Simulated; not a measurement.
# F9Ag2B2, PBE: a self-consistent calculation at fixed positions

Program: an electronic-structure code (development build), plane waves with its own PAW datasets. The cell is a crystal's, with a point defect. It was generated, and needn't be a real material.

## Input

Lengths are in Å, energies in eV and positions fractional. Keys for the starting density, mixing and convergence are left out.

```yaml
crystal:
  lattice:
    - [6.396329, 0.141832, -0.065079]
    - [0.141832, 6.44982, 0.029475]
    - [-0.038969, 0.017649, 3.941064]
  atoms:
    - { symbol: F, position: [0.313009, 0.589122, 0.200083] }
    - { symbol: F, position: [0.186821, 0.912113, 0.197371] }
    - { symbol: F, position: [0.590077, 0.18384, 0.201662] }
    - { symbol: F, position: [0.683823, 0.407404, 0.798622] }
    - { symbol: F, position: [0.087849, 0.688324, 0.796304] }
    - { symbol: F, position: [0.817363, 0.093738, 0.795493] }
    - { symbol: F, position: [0.409572, 0.813368, 0.799863] }
    - { symbol: F, position: [0.252811, 0.250303, 0.69253] }
    - { symbol: F, position: [0.75025, 0.747925, 0.313119] }
    - { symbol: Ag, position: [0.251383, 0.251564, 0.192802] }
    - { symbol: Ag, position: [0.747592, 0.753718, 0.806412] }
    - { symbol: B, position: [0.252847, 0.749261, 0.997356] }
    - { symbol: B, position: [0.752878, 0.252012, 0.999011] }
kpoints:
  mp_grid: { grid: [3, 3, 5], shift: [0.5, 0.5, 0.0] }
magnetization:
  spin_polarized: false
scf:
  occupations: { method: fermi_dirac, width: 0.0858 }
  lower_state_search: "off"
hamiltonian:
  pseudopotentials: { kind: paw }
  xc: pbe
basis:
  ecutwfc: 420
```

## Result

- Free energy: -22767.4042 eV per cell, -1751.3388 eV per atom (its zero depends on the PAW datasets)
- Energy extrapolated to zero smearing: -22767.3718 eV per cell
- Valence electrons: 107
- k-points at the start of the run: 23
- Spin: not polarised

Electrons near each atom are the smooth valence density's integral over a sphere (radii in Å: F 0.96, Ag 1.40, B 1.15). The spheres may overlap, only waves up to 11 Å⁻¹ are summed, and the values aren't ionic charges.

| Atom | Electrons |
|---|---|
| F 1 | 6.90 |
| F 2 | 6.87 |
| F 3 | 6.81 |
| F 4 | 6.86 |
| F 5 | 6.87 |
| F 6 | 6.84 |
| F 7 | 6.89 |
| F 8 | 6.75 |
| F 9 | 6.75 |
| Ag 10 | 18.23 |
| Ag 11 | 18.26 |
| B 12 | 6.86 |
| B 13 | 5.53 |

Long-wave Fourier components of the smooth valence density, as its integral over the cell times exp(-iG·r), in electrons:

| h k l | d, Å | Re | Im |
|---|---|---|---|
| 0 1 0 | 6.445 | 2.88 | 6.05 |
| 1 0 0 | 6.391 | -6.00 | -3.86 |
| 1 1 0 | 4.642 | -16.4 | 6.58 |
| 1 -1 0 | 4.441 | 20.5 | -3.14 |
| 0 0 1 | 3.940 | 21.6 | 6.04 |
| 1 0 -1 | 3.385 | 24.4 | -6.08 |
| 0 1 1 | 3.376 | -17.1 | -0.24 |
| 0 1 -1 | 3.347 | 18.6 | 3.13 |
| 1 0 1 | 3.324 | -27.4 | 3.08 |
| 0 2 0 | 3.222 | -42.5 | -3.41 |
| 2 0 0 | 3.195 | -48.0 | -4.96 |
| 1 1 -1 | 3.016 | -1.43 | 0.21 |
| 1 1 1 | 2.993 | 8.78 | 2.68 |
| 1 -1 -1 | 2.978 | 0.74 | 3.48 |

This state isn't known to be the ground state.
